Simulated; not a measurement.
# Ti2N2Br2, a composed functional: a self-consistent calculation at fixed positions

Program: an electronic-structure code (development build), plane waves with its own PAW datasets. The cell is strained, with displaced atoms. It was generated, and needn't be a real material.

## Input

Lengths are in Å, energies in eV and positions fractional. Keys for the starting density, mixing and convergence are left out.

```yaml
crystal:
  lattice:
    - [3.890957, 0.006438, 0.052416]
    - [0.005491, 3.470235, 0.102054]
    - [0.111212, 0.253901, 7.922072]
  atoms:
    - { symbol: Ti, position: [0.993016, 0.515414, 0.08103], spin: 1.0 }
    - { symbol: Ti, position: [0.495079, 0.969911, 0.921032], spin: 1.0 }
    - { symbol: "N", position: [0.994508, 0.985993, 0.959603], spin: 0.0 }
    - { symbol: "N", position: [0.492879, 0.503607, 0.061417], spin: 0.0 }
    - { symbol: Br, position: [0.009165, 0.98255, 0.331972], spin: 0.0 }
    - { symbol: Br, position: [0.50176, 0.47564, 0.674218], spin: 0.0 }
kpoints:
  mp_grid: { grid: [3, 3, 1], shift: [0, 0, 0] }
magnetization:
  spin_polarized: true
scf:
  occupations: { method: fermi_dirac, width: 0.0596 }
hamiltonian:
  pseudopotentials: { kind: paw }
  xc:
    exchange: pbe
    correlation: pbe
    exx: { coeff: 0.343, omega: 0.194 }
basis:
  ecutwfc: 420
```

## Result

The hybrid ran on the mesh above. Its free energy and density were then corrected to a 5×5×3 mesh, by adding the change that a PBE run showed between the two meshes.

- Free energy: -11345.4634 eV per cell, -1890.9106 eV per atom (its zero depends on the PAW datasets)
- Valence electrons: 48
- k-points at the start of the run: 5
- Spin: collinear, with every site's spin moment under 0.01 μB

Electrons near each atom are the smooth valence density's integral over a sphere (radii in Å: Ti 1.40, N 1.02, Br 1.40). The spheres may overlap, only waves up to 11 Å⁻¹ are summed, and the values aren't ionic charges.

| Atom | Electrons |
|---|---|
| Ti 1 | 11.78 |
| Ti 2 | 11.57 |
| N 3 | 5.15 |
| N 4 | 5.09 |
| Br 5 | 6.14 |
| Br 6 | 6.14 |

Long-wave Fourier components of the smooth valence density, as the integral over the cell of the density times exp(-iG·r), in electrons:

| h k l | d, Å | Re | Im |
|---|---|---|---|
| 0 0 1 | 7.909 | 22.2 | -0.65 |
| 0 0 2 | 3.954 | 11.0 | -0.79 |
| 1 0 0 | 3.890 | 0.01 | -0.14 |
| 1 0 1 | 3.529 | -0.05 | -11.5 |
| 0 1 0 | 3.465 | -0.09 | 2.56 |
| 1 0 -1 | 3.453 | 0.02 | 11.5 |
| 0 1 1 | 3.248 | 0.37 | 6.09 |
| 0 1 -1 | 3.105 | -0.40 | -1.49 |
| 1 0 2 | 2.812 | 0.95 | -3.35 |
| 1 0 -2 | 2.736 | 0.14 | 3.65 |
| 0 1 2 | 2.689 | -0.34 | 19.9 |
| 0 0 3 | 2.636 | 8.77 | -1.00 |
| 1 1 0 | 2.590 | -2.16 | -0.17 |
| 1 -1 0 | 2.585 | -2.22 | -0.54 |

This state isn't known to be the ground state. A hybrid can settle in a wrong state on a partly filled d or f shell, so these values are doubtful.
